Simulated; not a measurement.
# Pd5Ce, revPBE: a self-consistent calculation at fixed positions

Program: an electronic-structure code (development build), plane waves with its own PAW datasets. The cell matches entry 1525516 of the Crystallography Open Database, at 1.008 times its volume per atom.

## Input

Lengths are in Å, energies in eV and positions fractional. Keys for the starting density, mixing and convergence are left out.

```yaml
crystal:
  lattice:
    - [5.38763924, 0.0, 0.0]
    - [-2.69381962, 4.66582794, 0.0]
    - [0.0, 0.0, 4.18838063]
  atoms:
    - { symbol: Pd, position: [0.3333, 0.6667, 0.0] }
    - { symbol: Pd, position: [0.6666, 0.3333, 0.0] }
    - { symbol: Ce, position: [0.0, 0.0, 0.0] }
    - { symbol: Pd, position: [0.5, 0.0, 0.5] }
    - { symbol: Pd, position: [0.5, 0.5, 0.5] }
    - { symbol: Pd, position: [0.0, 0.5, 0.5] }
kpoints:
  mp_grid: { grid: [4, 4, 4], shift: [0.0, 0.0, 0.0] }
magnetization:
  spin_polarized: false
scf:
  occupations: { method: tetrahedron }
  lower_state_search: "off"
hamiltonian:
  pseudopotentials: { kind: paw }
  xc: revpbe
basis:
  ecutwfc: 420
```

## Result

- Free energy: -41476.8315 eV per cell, -6912.8052 eV per atom (its zero depends on the PAW datasets)
- Valence electrons: 102
- k-points at the start of the run: 21
- Spin: not polarised

Electrons near each atom are the smooth valence density's integral over a sphere (radii in Å: Pd 1.40, Ce 1.40). The spheres may overlap, only waves up to 11 Å⁻¹ are summed, and the values aren't ionic charges.

| Atom | Electrons |
|---|---|
| Pd 1 | 17.51 |
| Pd 2 | 17.51 |
| Ce 3 | 9.24 |
| Pd 4 | 17.49 |
| Pd 5 | 17.49 |
| Pd 6 | 17.49 |

Long-wave Fourier components of the smooth valence density, as the integral over the cell of the density times exp(-iG·r), in electrons:

| h k l | d, Å | Re | Im |
|---|---|---|---|
| 1 0 0 | 4.666 | -22.1 | 0.00 |
| 1 -1 0 | 4.666 | -22.1 | 0.00 |
| 0 1 0 | 4.666 | -22.1 | 0.00 |
| 0 0 1 | 4.188 | -7.20 | 0.00 |
| 1 0 1 | 3.117 | 4.83 | 0.00 |
| 1 0 -1 | 3.117 | 4.83 | 0.00 |
| 1 -1 1 | 3.117 | 4.83 | 0.00 |
| 1 -1 -1 | 3.117 | 4.83 | 0.00 |
| 0 1 1 | 3.117 | 4.84 | 0.00 |
| 0 1 -1 | 3.117 | 4.84 | 0.00 |
| 2 -1 0 | 2.694 | 14.1 | 0.01 |
| 1 1 0 | 2.694 | 14.1 | 0.01 |
| 1 -2 0 | 2.694 | 14.1 | 0.01 |
| 2 0 0 | 2.333 | 20.7 | -0.01 |

This state isn't known to be the ground state. Spin polarisation was switched off, and a magnetic state may lie much lower.
